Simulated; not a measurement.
# HgO2, revPBE0: a self-consistent calculation at fixed positions

Program: an electronic-structure code (development build), plane waves with its own PAW datasets. The system is an isolated atom, molecule or cluster in a periodic box.

## Input

Lengths are in Å, energies in eV and positions fractional. Keys for the starting density, mixing and convergence are left out.

```yaml
crystal:
  lattice:
    - [15.239084, 0.0, 0.0]
    - [0.0, 15.239084, 0.0]
    - [0.0, 0.0, 15.239084]
  atoms:
    - { symbol: Hg, position: [0.5, 0.5, 0.5] }
    - { symbol: O, position: [0.5, 0.5, 0.622074059] }
    - { symbol: O, position: [0.5, 0.5, 0.377925941] }
kpoints:
  mp_grid: { grid: [1, 1, 1], shift: [0, 0, 0] }
magnetization:
  spin_polarized: false
scf:
  occupations: { method: fermi_dirac }
hamiltonian:
  pseudopotentials: { kind: paw }
  xc: revpbe0
basis:
  ecutwfc: 420
```

## Result

- Free energy: -14949.2781 eV per cell, -4983.0927 eV per atom (its zero depends on the PAW datasets)
- Valence electrons: 32
- Spin: not polarised

Electrons near each atom are the smooth valence density's integral over a sphere (radii in Å: Hg 1.40, O 0.95). The spheres may overlap, only waves up to 11 Å⁻¹ are summed, and the values aren't ionic charges.

| Atom | Electrons |
|---|---|
| Hg 1 | 19.08 |
| O 2 | 5.45 |
| O 3 | 5.45 |

Long-wave Fourier components of the smooth valence density, as its integral over the cell times exp(-iG·r), in electrons:

| h k l | d, Å | Re | Im |
|---|---|---|---|
| 0 0 1 | 15.239 | -27.9 | 0.00 |
| 0 1 0 | 15.239 | -31.4 | 0.00 |
| 1 0 0 | 15.239 | -31.4 | 0.00 |
| 0 1 1 | 10.776 | 27.4 | 0.00 |
| 0 1 -1 | 10.776 | 27.4 | 0.00 |
| 1 0 1 | 10.776 | 27.4 | 0.00 |
| 1 0 -1 | 10.776 | 27.4 | 0.00 |
| 1 1 0 | 10.776 | 30.9 | 0.00 |
| 1 -1 0 | 10.776 | 30.9 | 0.00 |
| 1 1 1 | 8.798 | -27.0 | 0.00 |
| 1 1 -1 | 8.798 | -27.0 | 0.00 |
| 1 -1 1 | 8.798 | -27.0 | 0.00 |
| 1 -1 -1 | 8.798 | -27.0 | 0.00 |
| 0 0 2 | 7.620 | 18.3 | 0.00 |

This state isn't known to be the ground state.
